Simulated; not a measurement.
# Fe2SnHo, a composed functional +U: a self-consistent calculation at fixed positions

Program: an electronic-structure code (development build), plane waves with its own PAW datasets. The cell is a known structure type with other elements put in, then strained and with its atoms displaced. It was generated, and needn't be a real material.

## Input

Lengths are in Å, energies in eV and positions fractional. Keys for the starting density, mixing and convergence are left out.

```yaml
crystal:
  lattice:
    - [-0.014408, 3.203469, 3.20079]
    - [3.195404, 0.001706, 3.184675]
    - [3.199341, 3.191292, -0.002231]
  symmetry: { detect: false, time_reversal: true }
  atoms:
    - { symbol: Fe, position: [0.248481, 0.249947, 0.288077] }
    - { symbol: Fe, position: [0.756828, 0.733133, 0.746142] }
    - { symbol: Sn, position: [0.972701, 0.992106, 0.023507] }
    - { symbol: Ho, position: [0.495793, 0.526676, 0.489453] }
kpoints:
  mp_grid: { grid: [5, 5, 5], shift: [0.0, 0.5, 0.5] }
magnetization:
  spin_polarized: false
scf:
  occupations: { method: fermi_dirac, width: 0.022 }
hamiltonian:
  pseudopotentials: { kind: paw }
  xc: { exchange: r2scan, correlation: pbe }
  hubbard:
    projectors: atomic
    sites:
      - { species: Fe, l: d, u_eff: 2.2 }
      - { species: Ho, l: f, u_eff: 2.95 }
basis:
  ecutwfc: 500
```

## Result

- Free energy: -26328.8974 eV per cell, -6582.2244 eV per atom (its zero depends on the PAW datasets)
- Energy extrapolated to zero smearing: -26328.8936 eV per cell
- Valence electrons: 67
- k-points at the start of the run: 63
- Spin: not polarised

Electrons near each atom are the smooth valence density's integral over a sphere (radii in Å: Fe 1.40, Sn 1.40, Ho 1.40). The spheres may overlap, only waves up to 11 Å⁻¹ are summed, and the values aren't ionic charges.

| Atom | Electrons |
|---|---|
| Fe 1 | 15.72 |
| Fe 2 | 15.71 |
| Sn 3 | 12.46 |
| Ho 4 | 19.16 |

Eigenvalues of the Hubbard occupation matrices (for one spin):

- Fe 1 3d: 0.44 0.49 0.93 0.94 0.94
- Fe 2 3d: 0.43 0.49 0.93 0.94 0.94
- Ho 4 4f: 0.04 0.09 0.99 1.00 1.00 1.00 1.00

Long-wave Fourier components of the smooth valence density, as its integral over the cell times exp(-iG·r), in electrons:

| h k l | d, Å | Re | Im |
|---|---|---|---|
| 1 0 0 | 3.709 | -5.22 | 1.22 |
| 0 0 1 | 3.691 | -9.22 | -2.07 |
| 1 1 1 | 3.687 | -1.69 | 1.57 |
| 0 1 0 | 3.685 | -6.94 | 2.97 |
| 0 1 1 | 3.204 | -0.82 | -1.01 |
| 1 0 1 | 3.196 | -0.84 | 4.46 |
| 1 1 0 | 3.194 | -1.48 | -0.96 |
| 1 0 -1 | 2.269 | 35.0 | 3.18 |
| 1 -1 0 | 2.267 | 35.2 | 1.47 |
| 2 1 1 | 2.264 | 35.0 | -0.68 |
| 1 1 2 | 2.259 | 34.3 | -3.74 |
| 1 2 1 | 2.256 | 34.6 | -2.11 |
| 0 1 -1 | 2.254 | 34.7 | 1.73 |
| 1 -1 -1 | 1.937 | -7.40 | 0.06 |

This state isn't known to be the ground state.
